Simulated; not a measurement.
# Sr2O6NaOs, PBEsol: a self-consistent calculation at fixed positions

Program: an electronic-structure code (development build), plane waves with its own PAW datasets. The cell is a known structure type with other elements put in, then strained and with its atoms displaced. It was generated, and needn't be a real material.

## Input

Lengths are in Å, energies in eV and positions fractional. Keys for the starting density, mixing and convergence are left out.

```yaml
crystal:
  lattice:
    - [-0.004708, 4.021826, 4.012163]
    - [4.007267, -0.001497, 4.008952]
    - [4.009997, 4.021346, -0.004228]
  atoms:
    - { symbol: Sr, position: [0.247212, 0.255314, 0.245569] }
    - { symbol: Sr, position: [0.719832, 0.752419, 0.777116] }
    - { symbol: O, position: [0.788323, 0.211552, 0.227791] }
    - { symbol: O, position: [0.219693, 0.792282, 0.236991] }
    - { symbol: O, position: [0.232388, 0.760054, 0.77594] }
    - { symbol: O, position: [0.776268, 0.235302, 0.76073] }
    - { symbol: O, position: [0.242546, 0.249627, 0.762523] }
    - { symbol: O, position: [0.758165, 0.799958, 0.215913] }
    - { symbol: Na, position: [0.510459, 0.507629, 0.492944] }
    - { symbol: Os, position: [0.99423, 0.010281, 0.992136] }
kpoints:
  mp_grid: { grid: [4, 4, 4], shift: [0.0, 0.0, 0.0] }
magnetization:
  spin_polarized: false
scf:
  occupations: { method: methfessel_paxton, width: 0.0135 }
  lower_state_search: "off"
hamiltonian:
  pseudopotentials: { kind: paw }
  xc: pbesol
basis:
  ecutwfc: 420
```

## Result

- Free energy: -23080.5096 eV per cell, -2308.0510 eV per atom (its zero depends on the PAW datasets)
- Energy extrapolated to zero smearing: -23080.5095 eV per cell
- Valence electrons: 81
- k-points at the start of the run: 36
- Spin: not polarised

Electrons near each atom are the smooth valence density's integral over a sphere (radii in Å: Sr 1.40, O 0.95, Na 1.40, Os 1.40). The spheres may overlap, only waves up to 11 Å⁻¹ are summed, and the values aren't ionic charges.

| Atom | Electrons |
|---|---|
| Sr 1 | 7.99 |
| Sr 2 | 7.99 |
| O 3 | 5.80 |
| O 4 | 5.70 |
| O 5 | 5.70 |
| O 6 | 5.75 |
| O 7 | 5.65 |
| O 8 | 5.78 |
| Na 9 | 8.95 |
| Os 10 | 16.78 |

Long-wave Fourier components of the smooth valence density, as its integral over the cell times exp(-iG·r), in electrons:

| h k l | d, Å | Re | Im |
|---|---|---|---|
| 1 0 0 | 4.640 | 7.39 | 0.58 |
| 0 0 1 | 4.639 | 9.57 | 0.29 |
| 0 1 0 | 4.635 | 9.32 | -0.66 |
| 1 1 1 | 4.633 | 6.98 | 0.62 |
| 1 0 1 | 4.022 | 16.8 | 0.07 |
| 1 1 0 | 4.013 | 16.9 | -1.06 |
| 0 1 1 | 4.011 | 17.1 | -1.52 |
| 0 1 -1 | 2.841 | 15.5 | 2.38 |
| 1 -1 0 | 2.841 | 15.6 | 3.61 |
| 2 1 1 | 2.840 | 15.0 | 1.36 |
| 1 1 2 | 2.840 | 15.1 | 0.20 |
| 1 0 -1 | 2.839 | 15.1 | 1.73 |
| 1 2 1 | 2.834 | 15.4 | -1.36 |
| 2 0 1 | 2.425 | -0.78 | 1.17 |

This state isn't known to be the ground state.
